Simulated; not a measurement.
# Si4Sn4Mg4, a composed functional: a self-consistent calculation at fixed positions

Program: an electronic-structure code (development build), plane waves with its own PAW datasets. The cell is disordered. It was generated, and needn't be a real material.

## Input

Lengths are in Å, energies in eV and positions fractional. Keys for the starting density, mixing and convergence are left out.

```yaml
crystal:
  lattice:
    - [6.803141, 0.838373, 0.391619]
    - [0.16913, 6.249116, 0.410814]
    - [0.492842, -0.557209, 6.537699]
  atoms:
    - { symbol: Si, position: [0.273754, 0.753749, 0.844567] }
    - { symbol: Si, position: [0.687243, 0.148064, 0.75891] }
    - { symbol: Si, position: [0.983877, 0.845386, 0.623068] }
    - { symbol: Si, position: [0.504933, 0.832356, 0.365767] }
    - { symbol: Sn, position: [0.065407, 0.182187, 0.855014] }
    - { symbol: Sn, position: [0.551528, 0.419473, 0.103989] }
    - { symbol: Sn, position: [0.366657, 0.380231, 0.595176] }
    - { symbol: Sn, position: [0.758153, 0.528022, 0.555973] }
    - { symbol: Mg, position: [0.769437, 0.785424, 0.9989] }
    - { symbol: Mg, position: [0.80082, 0.100835, 0.334028] }
    - { symbol: Mg, position: [0.226853, 0.16643, 0.249413] }
    - { symbol: Mg, position: [0.145967, 0.654637, 0.246578] }
kpoints:
  mp_grid: { grid: [3, 3, 3], shift: [0.5, 0.5, 0.0] }
magnetization:
  spin_polarized: false
scf:
  occupations: { method: fermi_dirac }
  lower_state_search: "off"
hamiltonian:
  pseudopotentials: { kind: paw }
  xc:
    exchange: { pbe: { weight: 1.0, kappa: 0.966, mu: 0.1281 } }
    correlation: lyp
basis:
  ecutwfc: 420
```

## Result

- Free energy: -33896.6585 eV per cell, -2824.7215 eV per atom (its zero depends on the PAW datasets)
- Energy extrapolated to zero smearing: -33896.5663 eV per cell
- Valence electrons: 112
- k-points at the start of the run: 14
- Spin: not polarised

Electrons near each atom are the smooth valence density's integral over a sphere (radii in Å: Si 1.40, Sn 1.40, Mg 1.40). The spheres may overlap, only waves up to 11 Å⁻¹ are summed, and the values aren't ionic charges.

| Atom | Electrons |
|---|---|
| Si 1 | 3.02 |
| Si 2 | 3.22 |
| Si 3 | 3.24 |
| Si 4 | 3.04 |
| Sn 5 | 12.27 |
| Sn 6 | 12.27 |
| Sn 7 | 12.28 |
| Sn 8 | 12.28 |
| Mg 9 | 8.91 |
| Mg 10 | 8.97 |
| Mg 11 | 8.90 |
| Mg 12 | 8.91 |

Long-wave Fourier components of the smooth valence density, as its integral over the cell times exp(-iG·r), in electrons:

| h k l | d, Å | Re | Im |
|---|---|---|---|
| 1 0 0 | 6.733 | 1.09 | 3.80 |
| 0 0 1 | 6.528 | -2.02 | -7.07 |
| 0 1 0 | 6.188 | -12.5 | -14.2 |
| 1 0 1 | 5.009 | 0.84 | 3.38 |
| 1 1 0 | 4.956 | 6.98 | 3.56 |
| 0 1 -1 | 4.574 | 4.88 | 5.85 |
| 1 0 -1 | 4.419 | 4.88 | -4.38 |
| 0 1 1 | 4.411 | 11.8 | 0.75 |
| 1 -1 0 | 4.239 | 27.4 | -3.92 |
| 1 1 1 | 4.072 | 10.2 | -8.23 |
| 1 1 -1 | 3.833 | -8.91 | 1.35 |
| 1 -1 1 | 3.736 | 5.92 | 12.1 |
| 1 -1 -1 | 3.398 | 9.72 | -4.69 |
| 2 0 0 | 3.366 | -18.5 | -5.63 |

This state isn't known to be the ground state.
